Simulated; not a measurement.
# Al4Br4O8, r2SCAN: a self-consistent calculation at fixed positions

Program: an electronic-structure code (development build), plane waves with its own PAW datasets. The cell is a known structure type with other elements put in, at an estimated volume, with no exact symmetry. It was generated, and needn't be a real material.

## Input

Lengths are in Å, energies in eV and positions fractional. Keys for the starting density, mixing and convergence are left out.

```yaml
crystal:
  lattice:
    - [5.98640429, 0.11602354, -0.00174215]
    - [0.11602354, 6.07126376, 0.13739939]
    - [-0.00212139, 0.16729832, 7.20527906]
  atoms:
    - { symbol: Al, position: [0.182902, 0.19645, 0.018951] }
    - { symbol: Al, position: [0.319439, 0.68135, 0.264111] }
    - { symbol: Al, position: [0.843266, 0.833465, 0.504636] }
    - { symbol: Al, position: [0.647872, 0.304502, 0.751163] }
    - { symbol: Br, position: [0.811112, 0.786962, 0.004163] }
    - { symbol: Br, position: [0.675416, 0.338773, 0.248447] }
    - { symbol: Br, position: [0.16755, 0.19327, 0.46693] }
    - { symbol: Br, position: [0.307247, 0.699941, 0.757645] }
    - { symbol: O, position: [0.226701, 0.854821, 0.031585] }
    - { symbol: O, position: [0.654564, 0.715018, 0.286318] }
    - { symbol: O, position: [0.805545, 0.150736, 0.537588] }
    - { symbol: O, position: [0.336669, 0.273545, 0.743547] }
    - { symbol: O, position: [0.727526, 0.627688, 0.739815] }
    - { symbol: O, position: [0.170211, 0.771455, 0.459362] }
    - { symbol: O, position: [0.322597, 0.316472, 0.223817] }
    - { symbol: O, position: [0.848515, 0.229387, 0.979864] }
kpoints:
  mp_grid: { grid: [3, 3, 3], shift: [0.5, 0.0, 0.5] }
magnetization:
  spin_polarized: false
scf:
  occupations: { method: gaussian, width: 0.0163 }
  lower_state_search: "off"
hamiltonian:
  pseudopotentials: { kind: paw }
  xc: r2scan
basis:
  ecutwfc: 500
```

## Result

- Free energy: -17871.6062 eV per cell, -1116.9754 eV per atom (its zero depends on the PAW datasets)
- Energy extrapolated to zero smearing: -17871.6048 eV per cell
- Valence electrons: 88
- k-points at the start of the run: 14
- Spin: not polarised

Electrons near each atom are the smooth valence density's integral over a sphere (radii in Å: Al 1.40, Br 1.40, O 0.95). The spheres may overlap, only waves up to 11 Å⁻¹ are summed, and the values aren't ionic charges.

| Atom | Electrons |
|---|---|
| Al 1 | 2.17 |
| Al 2 | 2.57 |
| Al 3 | 2.06 |
| Al 4 | 2.32 |
| Br 5 | 5.87 |
| Br 6 | 6.00 |
| Br 7 | 6.00 |
| Br 8 | 5.88 |
| O 9 | 5.57 |
| O 10 | 5.57 |
| O 11 | 5.61 |
| O 12 | 5.60 |
| O 13 | 5.54 |
| O 14 | 5.71 |
| O 15 | 5.63 |
| O 16 | 5.58 |

Long-wave Fourier components of the smooth valence density, as its integral over the cell times exp(-iG·r), in electrons:

| h k l | d, Å | Re | Im |
|---|---|---|---|
| 0 0 1 | 7.200 | -0.43 | -1.69 |
| 0 1 0 | 6.063 | -1.30 | -0.67 |
| 1 0 0 | 5.983 | -0.33 | -0.45 |
| 0 1 1 | 4.746 | -2.03 | 2.17 |
| 1 0 -1 | 4.606 | -1.35 | 1.75 |
| 1 0 1 | 4.597 | -0.09 | 4.52 |
| 0 1 -1 | 4.536 | 1.02 | 3.27 |
| 1 1 0 | 4.343 | 8.14 | -3.40 |
| 1 -1 0 | 4.179 | 7.77 | -3.39 |
| 1 1 1 | 3.772 | -0.96 | -2.64 |
| 1 1 -1 | 3.668 | -0.42 | -2.12 |
| 1 -1 -1 | 3.667 | -0.30 | -0.54 |
| 0 0 2 | 3.600 | -1.18 | 0.71 |
| 1 -1 1 | 3.564 | -1.63 | -4.31 |

This state isn't known to be the ground state.
